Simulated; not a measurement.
# NdLa3In2, PBEsol +U: a self-consistent calculation at fixed positions

Program: an electronic-structure code (development build), plane waves with its own PAW datasets. The cell is a crystal's, with a point defect. It was generated, and needn't be a real material.

## Input

Lengths are in Å, energies in eV and positions fractional. Keys for the starting density, mixing and convergence are left out.

```yaml
crystal:
  lattice:
    - [2.704522, 5.049428, -0.078434]
    - [-2.890056, 5.156546, -0.263748]
    - [0.231251, -0.246533, 6.999579]
  atoms:
    - { symbol: Nd, position: [0.3278, 0.333231, 0.793081] }
    - { symbol: La, position: [0.679077, 0.628696, 0.271003] }
    - { symbol: In, position: [0.313998, 0.348838, 0.253145] }
    - { symbol: In, position: [0.567501, 0.725215, 0.750082] }
    - { symbol: La, position: [0.03217, 0.953752, 0.027932] }
    - { symbol: La, position: [0.984358, 0.975233, 0.503992] }
kpoints:
  mp_grid: { grid: [4, 4, 3], shift: [0.5, 0.0, 0.5] }
magnetization:
  spin_polarized: false
scf:
  occupations: { method: fermi_dirac }
hamiltonian:
  pseudopotentials: { kind: paw }
  xc: pbesol
  hubbard:
    projectors: all-electron-ortho-atomic
    sites: [{ species: La, l: d, u_eff: 7.85 }]
basis:
  ecutwfc: 420
```

## Result

- Free energy: -36752.3167 eV per cell, -6125.3861 eV per atom (its zero depends on the PAW datasets)
- Energy extrapolated to zero smearing: -36751.8410 eV per cell
- Valence electrons: 73
- k-points at the start of the run: 24
- Spin: not polarised

Electrons near each atom are the smooth valence density's integral over a sphere (radii in Å: Nd 1.40, La 1.40, In 1.40). The spheres may overlap, only waves up to 11 Å⁻¹ are summed, and the values aren't ionic charges.

| Atom | Electrons |
|---|---|
| Nd 1 | 11.62 |
| La 2 | 8.18 |
| In 3 | 11.70 |
| In 4 | 11.65 |
| La 5 | 8.20 |
| La 6 | 8.16 |

Eigenvalues of the Hubbard occupation matrices (for one spin):

- La 2 5d: 0.07 0.09 0.14 0.17 0.27
- La 5 5d: 0.07 0.08 0.13 0.18 0.27
- La 6 5d: 0.06 0.07 0.11 0.18 0.24

Long-wave Fourier components of the smooth valence density, as its integral over the cell times exp(-iG·r), in electrons:

| h k l | d, Å | Re | Im |
|---|---|---|---|
| 0 0 1 | 6.976 | 1.70 | 1.53 |
| 1 1 0 | 5.091 | -2.21 | 3.38 |
| 0 1 0 | 4.967 | -4.00 | 1.25 |
| 1 0 0 | 4.827 | -7.63 | -8.75 |
| 1 1 -1 | 4.250 | -5.43 | 2.66 |
| 0 1 -1 | 4.230 | 4.43 | -4.84 |
| 1 0 1 | 4.014 | -1.06 | -11.7 |
| 1 1 1 | 3.988 | 3.88 | 0.67 |
| 1 0 -1 | 3.926 | -0.60 | 2.99 |
| 0 1 1 | 3.885 | -6.08 | 1.22 |
| 0 0 2 | 3.488 | -19.2 | 3.73 |
| 0 1 -2 | 2.983 | 15.6 | 6.47 |
| 1 1 -2 | 2.972 | 19.5 | 4.83 |
| 1 2 0 | 2.945 | 32.0 | 3.38 |

This state isn't known to be the ground state.
